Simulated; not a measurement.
# Sb6O4Li2, r2SCAN: a self-consistent calculation at fixed positions

Program: an electronic-structure code (development build), plane waves with its own PAW datasets. The cell is a known structure type with other elements put in, at an estimated volume, with no exact symmetry. It was generated, and needn't be a real material.

## Input

Lengths are in Å, energies in eV and positions fractional. Keys for the starting density, mixing and convergence are left out.

```yaml
crystal:
  lattice:
    - [-0.01173814, 0.00874657, 6.33896777]
    - [6.66661791, 0.00262655, -0.01231542]
    - [3.34136466, 5.50244451, -3.16800347]
  atoms:
    - { symbol: Sb, position: [0.516479, 0.978182, 0.515769] }
    - { symbol: Sb, position: [0.005202, 0.964132, 0.500792] }
    - { symbol: Sb, position: [0.985191, 0.503877, 0.495456] }
    - { symbol: Sb, position: [0.516146, 0.493289, 0.499244] }
    - { symbol: O, position: [0.109441, 0.237726, 0.187962] }
    - { symbol: O, position: [0.907925, 0.76676, 0.818015] }
    - { symbol: O, position: [0.408275, 0.385112, 0.820308] }
    - { symbol: O, position: [0.590388, 0.57891, 0.185526] }
    - { symbol: Sb, position: [0.978883, 0.019987, 0.974431] }
    - { symbol: Sb, position: [0.519357, 0.98562, 0.99116] }
    - { symbol: Li, position: [0.2639, 0.497343, 0.006919] }
    - { symbol: Li, position: [0.763934, 0.491583, 0.01289] }
kpoints:
  mp_grid: { grid: [3, 3, 3], shift: [0.5, 0.0, 0.0] }
magnetization:
  spin_polarized: false
scf:
  occupations: { method: cold, width: 0.2814 }
  lower_state_search: "off"
hamiltonian:
  pseudopotentials: { kind: paw }
  xc: r2scan
basis:
  ecutwfc: 500
```

## Result

- Free energy: -41676.4284 eV per cell, -3473.0357 eV per atom (its zero depends on the PAW datasets)
- Energy extrapolated to zero smearing: -41676.4171 eV per cell
- Valence electrons: 120
- k-points at the start of the run: 14
- Spin: not polarised

Electrons near each atom are the smooth valence density's integral over a sphere (radii in Å: Sb 1.40, O 0.95, Li 1.40). The spheres may overlap, only waves up to 11 Å⁻¹ are summed, and the values aren't ionic charges.

| Atom | Electrons |
|---|---|
| Sb 1 | 12.90 |
| Sb 2 | 12.89 |
| Sb 3 | 12.91 |
| Sb 4 | 12.91 |
| O 5 | 5.53 |
| O 6 | 5.58 |
| O 7 | 5.55 |
| O 8 | 5.61 |
| Sb 9 | 12.87 |
| Sb 10 | 12.90 |
| Li 11 | 2.75 |
| Li 12 | 2.67 |

Long-wave Fourier components of the smooth valence density, as its integral over the cell times exp(-iG·r), in electrons:

| h k l | d, Å | Re | Im |
|---|---|---|---|
| 0 1 1 | 5.705 | 12.5 | 0.31 |
| 0 1 0 | 5.701 | 11.4 | 2.56 |
| 0 0 1 | 5.505 | -11.1 | 3.04 |
| 1 0 0 | 5.500 | -0.32 | 5.82 |
| 1 0 -1 | 5.487 | 0.34 | -0.53 |
| 1 -1 -1 | 4.602 | 0.15 | 7.86 |
| 1 1 0 | 4.585 | -1.59 | 1.64 |
| 1 -1 0 | 3.534 | 15.7 | 0.61 |
| 1 -1 -2 | 3.529 | -16.1 | -1.13 |
| 1 1 1 | 3.528 | -16.2 | 0.66 |
| 1 1 -1 | 3.519 | 15.3 | 0.74 |
| 0 2 1 | 3.333 | -26.0 | -6.09 |
| 0 1 2 | 3.216 | 15.8 | 5.78 |
| 0 1 -1 | 3.214 | 15.8 | -8.15 |

This state isn't known to be the ground state.
